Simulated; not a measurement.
# O2AgNi, a composed functional: a self-consistent calculation at fixed positions

Program: an electronic-structure code (development build), plane waves with its own PAW datasets. The cell is a known structure type with other elements put in, at an estimated volume. It was generated, and needn't be a real material.

## Input

Lengths are in Å, energies in eV and positions fractional. Keys for the starting density, mixing and convergence are left out.

```yaml
crystal:
  lattice:
    - [1.47557007, 2.55576166, 0.0]
    - [-1.47557007, 2.55576166, 0.0]
    - [0.0, -1.70383773, 6.09394436]
  atoms:
    - { symbol: O, position: [0.125, 0.125, 0.375] }
    - { symbol: O, position: [0.875, 0.875, 0.625] }
    - { symbol: Ag, position: [0.0, 0.0, 0.0] }
    - { symbol: Ni, position: [0.5, 0.5, 0.5], spin: 2.0 }
kpoints:
  mp_grid: { grid: [4, 4, 2], shift: [0, 0, 0] }
magnetization:
  spin_polarized: true
scf:
  occupations: { method: fermi_dirac }
hamiltonian:
  pseudopotentials: { kind: paw }
  xc: { preset: r2scan0, exx: 0.187 }
basis:
  ecutwfc: 500
```

## Result

The hybrid ran on the mesh above. Its free energy and density were then corrected to a 7×7×3 mesh, by adding the change that an r2SCAN run showed between the two meshes.

- Free energy: -14580.2746 eV per cell, -3645.0687 eV per atom (its zero depends on the PAW datasets)
- Valence electrons: 49
- k-points at the start of the run: 14
- Spin: collinear
- Total spin moment of the cell: about 1.0 μB

Electrons near each atom are the smooth valence density's integral over a sphere (radii in Å: O 0.95, Ag 1.40, Ni 1.38). The spheres may overlap, only waves up to 11 Å⁻¹ are summed, and the values aren't ionic charges. The spin moments are the program's own, from other spheres that don't overlap.

| Atom | Electrons | Spin moment, μB |
|---|---|---|
| O 1 | 5.75 | -0.06 |
| O 2 | 5.75 | -0.06 |
| Ag 3 | 17.92 | 0.01 |
| Ni 4 | 19.15 | 1.04 |

Long-wave Fourier components of the smooth valence density, as its integral over the cell times exp(-iG·r), in electrons:

| h k l | d, Å | Re | Im |
|---|---|---|---|
| 0 0 1 | 6.094 | -7.50 | 0.00 |
| 0 0 2 | 3.047 | 26.2 | 0.00 |
| 0 1 0 | 2.531 | 4.26 | 0.00 |
| 1 0 0 | 2.531 | 4.26 | 0.00 |
| 1 1 -1 | 2.531 | 4.27 | 0.00 |
| 0 1 -1 | 2.461 | 22.8 | 0.00 |
| 1 0 -1 | 2.461 | 22.8 | 0.00 |
| 1 1 0 | 2.461 | 22.8 | 0.00 |
| 0 1 1 | 2.231 | 14.1 | 0.00 |
| 1 0 1 | 2.231 | 14.1 | 0.00 |
| 1 1 -2 | 2.231 | 14.1 | 0.00 |
| 0 1 -2 | 2.095 | -6.43 | 0.00 |
| 1 0 -2 | 2.095 | -6.43 | 0.00 |
| 1 1 1 | 2.095 | -6.36 | 0.00 |

This state isn't known to be the ground state.
